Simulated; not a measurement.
# Pb6CCo6, a composed functional: a self-consistent calculation at fixed positions

Program: an electronic-structure code (development build), plane waves with its own PAW datasets. The cell is a known structure type with other elements put in, at an estimated volume. It was generated, and needn't be a real material.

## Input

Lengths are in Å, energies in eV and positions fractional. Keys for the starting density, mixing and convergence are left out.

```yaml
crystal:
  lattice:
    - [2.790037, 4.832481, 0.0]
    - [-2.790037, 4.832481, 0.0]
    - [0.0, 0.0, 8.608817]
  atoms:
    - { symbol: Pb, position: [0.3333, 0.3334, 0.0] }
    - { symbol: Pb, position: [0.6666, 0.6667, 0.0] }
    - { symbol: Pb, position: [0.0, 0.0, 0.3418] }
    - { symbol: Pb, position: [0.0, 0.0, 0.6582] }
    - { symbol: C, position: [0.0, 0.0, 0.0] }
    - { symbol: Co, position: [0.5, 0.5, 0.2491] }
    - { symbol: Co, position: [0.5, 0.0, 0.2491] }
    - { symbol: Co, position: [0.0, 0.5, 0.2491] }
    - { symbol: Co, position: [0.0, 0.5, 0.7509] }
    - { symbol: Co, position: [0.5, 0.0, 0.7509] }
    - { symbol: Co, position: [0.5, 0.5, 0.7509] }
    - { symbol: Pb, position: [0.3333, 0.3334, 0.5] }
    - { symbol: Pb, position: [0.6666, 0.6667, 0.5] }
kpoints:
  mp_grid: { grid: [4, 4, 2], shift: [0.0, 0.0, 0.0] }
magnetization:
  spin_polarized: false
scf:
  occupations: { method: fermi_dirac }
  lower_state_search: "off"
hamiltonian:
  pseudopotentials: { kind: paw }
  xc: { exchange: rpbe, correlation: pbe }
basis:
  ecutwfc: 420
```

## Result

- Free energy: -102556.6611 eV per cell, -7888.9739 eV per atom (its zero depends on the PAW datasets)
- Energy extrapolated to zero smearing: -102556.3965 eV per cell
- Valence electrons: 190
- k-points at the start of the run: 14
- Spin: not polarised

Electrons near each atom are the smooth valence density's integral over a sphere (radii in Å: Pb 1.40, C 1.06, Co 1.39). The spheres may overlap, only waves up to 11 Å⁻¹ are summed, and the values aren't ionic charges.

| Atom | Electrons |
|---|---|
| Pb 1 | 12.23 |
| Pb 2 | 12.23 |
| Pb 3 | 12.09 |
| Pb 4 | 12.09 |
| C 5 | 3.02 |
| Co 6 | 16.54 |
| Co 7 | 16.54 |
| Co 8 | 16.54 |
| Co 9 | 16.54 |
| Co 10 | 16.54 |
| Co 11 | 16.54 |
| Pb 12 | 12.28 |
| Pb 13 | 12.28 |

Long-wave Fourier components of the smooth valence density, as its integral over the cell times exp(-iG·r), in electrons:

| h k l | d, Å | Re | Im |
|---|---|---|---|
| 0 0 1 | 8.609 | -9.61 | 0.00 |
| 0 1 0 | 4.832 | -26.8 | 0.01 |
| 1 0 0 | 4.832 | -26.8 | -0.01 |
| 1 1 0 | 4.832 | -26.7 | 0.00 |
| 0 0 2 | 4.304 | -52.5 | 0.00 |
| 0 1 1 | 4.214 | -7.92 | 0.00 |
| 0 1 -1 | 4.214 | -7.92 | 0.00 |
| 1 0 1 | 4.214 | -7.92 | 0.00 |
| 1 0 -1 | 4.214 | -7.92 | 0.00 |
| 1 1 1 | 4.214 | -7.92 | 0.00 |
| 1 1 -1 | 4.214 | -7.92 | 0.00 |
| 0 1 2 | 3.214 | 6.03 | 0.00 |
| 0 1 -2 | 3.214 | 6.03 | 0.00 |
| 1 0 2 | 3.214 | 6.03 | 0.00 |

This state isn't known to be the ground state.
